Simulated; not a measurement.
# B2, a composed functional: a self-consistent calculation at fixed positions

Program: an electronic-structure code (development build), plane waves with its own PAW datasets. The cell is a known structure type with other elements put in, at an estimated volume. It was generated, and needn't be a real material.

## Input

Lengths are in Å, energies in eV and positions fractional. Keys for the starting density, mixing and convergence are left out.

```yaml
crystal:
  lattice:
    - [0.0, 1.751093, 1.751093]
    - [1.751093, 0.0, 1.751093]
    - [1.751093, 1.751093, 0.0]
  atoms:
    - { symbol: B, position: [0.0, 0.0, 0.0] }
    - { symbol: B, position: [0.25, 0.25, 0.25] }
kpoints:
  mp_grid: { grid: [9, 9, 9], shift: [0.0, 0.0, 0.0] }
magnetization:
  spin_polarized: false
scf:
  occupations: { method: cold, width: 0.0445 }
  lower_state_search: "off"
hamiltonian:
  pseudopotentials: { kind: paw }
  xc:
    exchange: { pbe: { weight: 1.0, kappa: 1.232, mu: 0.1779 } }
    correlation: pbesol
basis:
  ecutwfc: 420
```

## Result

- Free energy: -306.8373 eV per cell, -153.4187 eV per atom (its zero depends on the PAW datasets)
- Energy extrapolated to zero smearing: -306.8373 eV per cell
- Valence electrons: 6
- k-points at the start of the run: 35
- Spin: not polarised

Electrons near each atom are the smooth valence density's integral over a sphere (radii in Å: B 1.15). The spheres may overlap, only waves up to 11 Å⁻¹ are summed, and the values aren't ionic charges.

| Atom | Electrons |
|---|---|
| B 1 | 4.22 |
| B 2 | 4.22 |

Long-wave Fourier components of the smooth valence density, as its integral over the cell times exp(-iG·r), in electrons:

| h k l | d, Å | Re | Im |
|---|---|---|---|
| 0 0 1 | 2.022 | 0.63 | -0.63 |
| 0 1 0 | 2.022 | 0.63 | -0.63 |
| 1 0 0 | 2.022 | 0.63 | -0.63 |
| 1 1 1 | 2.022 | 0.63 | 0.63 |
| 0 1 -1 | 1.238 | -0.09 | 0.00 |
| 1 0 -1 | 1.238 | -0.09 | 0.00 |
| 1 1 2 | 1.238 | -0.09 | 0.00 |
| 1 2 1 | 1.238 | -0.09 | 0.00 |
| 1 -1 0 | 1.238 | -0.09 | 0.00 |
| 2 1 1 | 1.238 | -0.09 | 0.00 |
| 0 1 2 | 1.056 | -0.10 | -0.10 |
| 0 2 1 | 1.056 | -0.10 | -0.10 |
| 1 0 2 | 1.056 | -0.10 | -0.10 |
| 1 1 -1 | 1.056 | -0.10 | 0.10 |

This state isn't known to be the ground state.
